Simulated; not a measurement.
# O4Cs4Cu4, PBE +U: a self-consistent calculation at fixed positions

Program: an electronic-structure code (development build), plane waves with its own PAW datasets. The cell matches entry 1536681 of the Crystallography Open Database, at 0.987 times its volume per atom.

## Input

Lengths are in Å, energies in eV and positions fractional. Keys for the starting density, mixing and convergence are left out.

```yaml
crystal:
  lattice:
    - [-10.12777747, 0.0, 0.0]
    - [0.0, -5.09674527, 2.93667712]
    - [0.0, 5.09674527, 2.93667712]
  atoms:
    - { symbol: O, position: [0.375, 0.1337, 0.8679] }
    - { symbol: O, position: [0.875, 0.1337, 0.8679] }
    - { symbol: O, position: [0.125, 0.8679, 0.1337] }
    - { symbol: O, position: [0.625, 0.8679, 0.1337] }
    - { symbol: Cs, position: [0.375, 0.6725, 0.3275] }
    - { symbol: Cs, position: [0.875, 0.6725, 0.3275] }
    - { symbol: Cs, position: [0.125, 0.3275, 0.6725] }
    - { symbol: Cs, position: [0.625, 0.3275, 0.6725] }
    - { symbol: Cu, position: [0.0, 0.0062, 0.0062] }
    - { symbol: Cu, position: [0.5, 0.0062, 0.0062] }
    - { symbol: Cu, position: [0.25, 0.0062, 0.0062] }
    - { symbol: Cu, position: [0.75, 0.0062, 0.0062] }
kpoints:
  mp_grid: { grid: [2, 4, 4], shift: [0.5, 0.5, 0.5] }
magnetization:
  spin_polarized: true
scf:
  occupations: { method: fermi_dirac }
hamiltonian:
  pseudopotentials: { kind: paw }
  xc: pbe
  hubbard:
    projectors: all-electron-ortho-atomic
    sites: [{ species: Cu, l: d, u_eff: 1.2 }]
basis:
  ecutwfc: 420
```

## Result

- Free energy: -51454.2586 eV per cell, -4287.8549 eV per atom (its zero depends on the PAW datasets)
- Energy extrapolated to zero smearing: -51454.2584 eV per cell
- Valence electrons: 136
- k-points at the start of the run: 6
- Spin: collinear, with every site's spin moment under 0.01 μB

Electrons near each atom are the smooth valence density's integral over a sphere (radii in Å: O 0.95, Cs 1.40, Cu 1.40). The spheres may overlap, only waves up to 11 Å⁻¹ are summed, and the values aren't ionic charges.

| Atom | Electrons |
|---|---|
| O 1 | 5.62 |
| O 2 | 5.62 |
| O 3 | 5.62 |
| O 4 | 5.62 |
| Cs 5 | 6.71 |
| Cs 6 | 6.71 |
| Cs 7 | 6.71 |
| Cs 8 | 6.71 |
| Cu 9 | 19.12 |
| Cu 10 | 19.12 |
| Cu 11 | 19.12 |
| Cu 12 | 19.12 |

Long-wave Fourier components of the smooth valence density, as the integral over the cell of the density times exp(-iG·r), in electrons:

| h k l | d, Å | Re | Im |
|---|---|---|---|
| 0 1 -1 | 5.097 | 52.8 | 0.00 |
| 0 0 1 | 5.089 | 72.6 | -2.75 |
| 0 1 0 | 5.089 | 72.6 | -2.75 |
| 2 1 -1 | 3.592 | 33.6 | 0.00 |
| 2 -1 1 | 3.592 | -33.6 | 0.00 |
| 2 0 1 | 3.590 | -0.36 | 0.07 |
| 2 0 -1 | 3.590 | 0.36 | 0.07 |
| 2 1 0 | 3.590 | 0.36 | -0.07 |
| 2 -1 0 | 3.590 | -0.36 | -0.07 |
| 0 1 -2 | 2.941 | 54.6 | 2.18 |
| 0 2 -1 | 2.941 | 54.6 | -2.18 |
| 0 1 1 | 2.937 | 86.3 | -4.66 |
| 0 2 -2 | 2.548 | 35.1 | 0.00 |
| 0 0 2 | 2.545 | 47.1 | -4.14 |

This state isn't known to be the ground state.
